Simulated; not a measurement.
# W2O2, PBE0: a self-consistent calculation at fixed positions

Program: an electronic-structure code (development build), plane waves with its own PAW datasets. The cell is a known structure type with other elements put in, at an estimated volume. It was generated, and needn't be a real material.

## Input

Lengths are in Å, energies in eV and positions fractional. Keys for the starting density, mixing and convergence are left out.

```yaml
crystal:
  lattice:
    - [3.354103, 0.0, 0.0]
    - [0.0, 3.354103, 0.0]
    - [0.0, 0.0, 4.226449]
  atoms:
    - { symbol: W, position: [0.0, 0.5, 0.2368] }
    - { symbol: W, position: [0.5, 0.0, 0.7632] }
    - { symbol: O, position: [0.0, 0.0, 0.0] }
    - { symbol: O, position: [0.5, 0.5, 0.0] }
kpoints:
  mp_grid: { grid: [4, 4, 3], shift: [0, 0, 0] }
magnetization:
  spin_polarized: false
scf:
  occupations: { method: fermi_dirac, width: 0.0109 }
hamiltonian:
  pseudopotentials: { kind: paw }
  xc: pbe0
basis:
  ecutwfc: 420
```

## Result

The hybrid ran on the mesh above. Its free energy and density were then corrected to a 5×5×4 mesh, by adding the change that a PBE run showed between the two meshes.

- Free energy: -21896.0242 eV per cell, -5474.0061 eV per atom (its zero depends on the PAW datasets)
- Valence electrons: 40
- k-points at the start of the run: 12
- Spin: not polarised

Electrons near each atom are the smooth valence density's integral over a sphere (radii in Å: W 1.40, O 0.95). The spheres may overlap, only waves up to 11 Å⁻¹ are summed, and the values aren't ionic charges.

| Atom | Electrons |
|---|---|
| W 1 | 13.01 |
| W 2 | 13.01 |
| O 3 | 6.10 |
| O 4 | 6.10 |

Long-wave Fourier components of the smooth valence density, as its integral over the cell times exp(-iG·r), in electrons:

| h k l | d, Å | Re | Im |
|---|---|---|---|
| 0 0 1 | 4.226 | 11.5 | 0.00 |
| 0 1 1 | 2.627 | 0.00 | 12.2 |
| 0 1 -1 | 2.627 | 0.00 | -12.2 |
| 1 0 1 | 2.627 | 0.00 | -12.2 |
| 1 0 -1 | 2.627 | 0.00 | 12.2 |
| 1 1 0 | 2.372 | -3.22 | 0.00 |
| 1 -1 0 | 2.372 | -3.22 | 0.00 |
| 0 0 2 | 2.113 | -1.92 | 0.00 |
| 1 1 1 | 2.068 | 5.64 | 0.00 |
| 1 1 -1 | 2.068 | 5.64 | 0.00 |
| 1 -1 1 | 2.068 | 5.64 | 0.00 |
| 1 -1 -1 | 2.068 | 5.64 | 0.00 |
| 0 1 2 | 1.788 | 0.00 | 1.32 |
| 0 1 -2 | 1.788 | 0.00 | -1.32 |

This state isn't known to be the ground state.
